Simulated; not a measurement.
# BaSnAg2S4, a composed functional: a self-consistent calculation at fixed positions

Program: an electronic-structure code (development build), plane waves with its own PAW datasets. The cell is strained, with displaced atoms. It was generated, and needn't be a real material.

## Input

Lengths are in Å, energies in eV and positions fractional. Keys for the starting density, mixing and convergence are left out.

```yaml
crystal:
  lattice:
    - [-3.529503, 4.157954, 3.465396]
    - [3.538854, -4.099871, 3.406334]
    - [3.605882, 4.166935, -3.39661]
  atoms:
    - { symbol: Ba, position: [0.00399, 0.00623, 0.007978] }
    - { symbol: Sn, position: [0.494149, 0.985054, 0.491478] }
    - { symbol: Ag, position: [0.205575, 0.491925, 0.715821] }
    - { symbol: Ag, position: [0.792797, 0.498918, 0.298158] }
    - { symbol: S, position: [0.548625, 0.399244, 0.525534] }
    - { symbol: S, position: [0.8653, 0.995837, 0.4662] }
    - { symbol: S, position: [0.462977, 0.995973, 0.849661] }
    - { symbol: S, position: [0.127055, 0.591432, 0.139023] }
kpoints:
  mp_grid: { grid: [2, 2, 2], shift: [0, 0, 0] }
magnetization:
  spin_polarized: false
scf:
  occupations: { method: fermi_dirac }
hamiltonian:
  pseudopotentials: { kind: paw }
  xc:
    exchange: pbe
    correlation: pbe
    exx: { coeff: 0.435, omega: 0.233 }
basis:
  ecutwfc: 420
```

## Result

The hybrid ran on the mesh above. Its free energy and density were then corrected to a 4×4×4 mesh, by adding the change that a PBE run showed between the two meshes.

- Free energy: -30801.1392 eV per cell, -3850.1424 eV per atom (its zero depends on the PAW datasets)
- Valence electrons: 86
- k-points at the start of the run: 8
- Spin: not polarised

Electrons near each atom are the smooth valence density's integral over a sphere (radii in Å: Ba 1.40, Sn 1.40, Ag 1.40, S 1.32). The spheres may overlap, only waves up to 11 Å⁻¹ are summed, and the values aren't ionic charges.

| Atom | Electrons |
|---|---|
| Ba 1 | 7.29 |
| Sn 2 | 12.37 |
| Ag 3 | 17.99 |
| Ag 4 | 18.10 |
| S 5 | 5.40 |
| S 6 | 5.39 |
| S 7 | 5.40 |
| S 8 | 5.40 |

Long-wave Fourier components of the smooth valence density, as the integral over the cell of the density times exp(-iG·r), in electrons:

| h k l | d, Å | Re | Im |
|---|---|---|---|
| 0 0 1 | 5.471 | -16.6 | -0.59 |
| 1 -1 0 | 5.372 | -16.1 | 0.65 |
| 1 0 0 | 5.343 | 1.66 | -0.04 |
| 0 1 -1 | 5.256 | 0.15 | -0.72 |
| 0 1 0 | 4.958 | -13.5 | -0.16 |
| 1 0 -1 | 4.946 | -13.1 | -1.64 |
| 1 -1 1 | 4.162 | -18.3 | 1.57 |
| 1 -1 -1 | 3.572 | 31.3 | 0.54 |
| 1 1 -1 | 3.436 | 29.9 | 2.88 |
| 1 0 1 | 3.227 | 35.0 | -10.2 |
| 0 1 -2 | 3.186 | 34.3 | -6.26 |
| 2 -1 0 | 3.183 | 35.0 | 8.85 |
| 1 -2 1 | 3.149 | 34.3 | -12.4 |
| 0 1 1 | 2.989 | 3.38 | 3.90 |

This state isn't known to be the ground state.
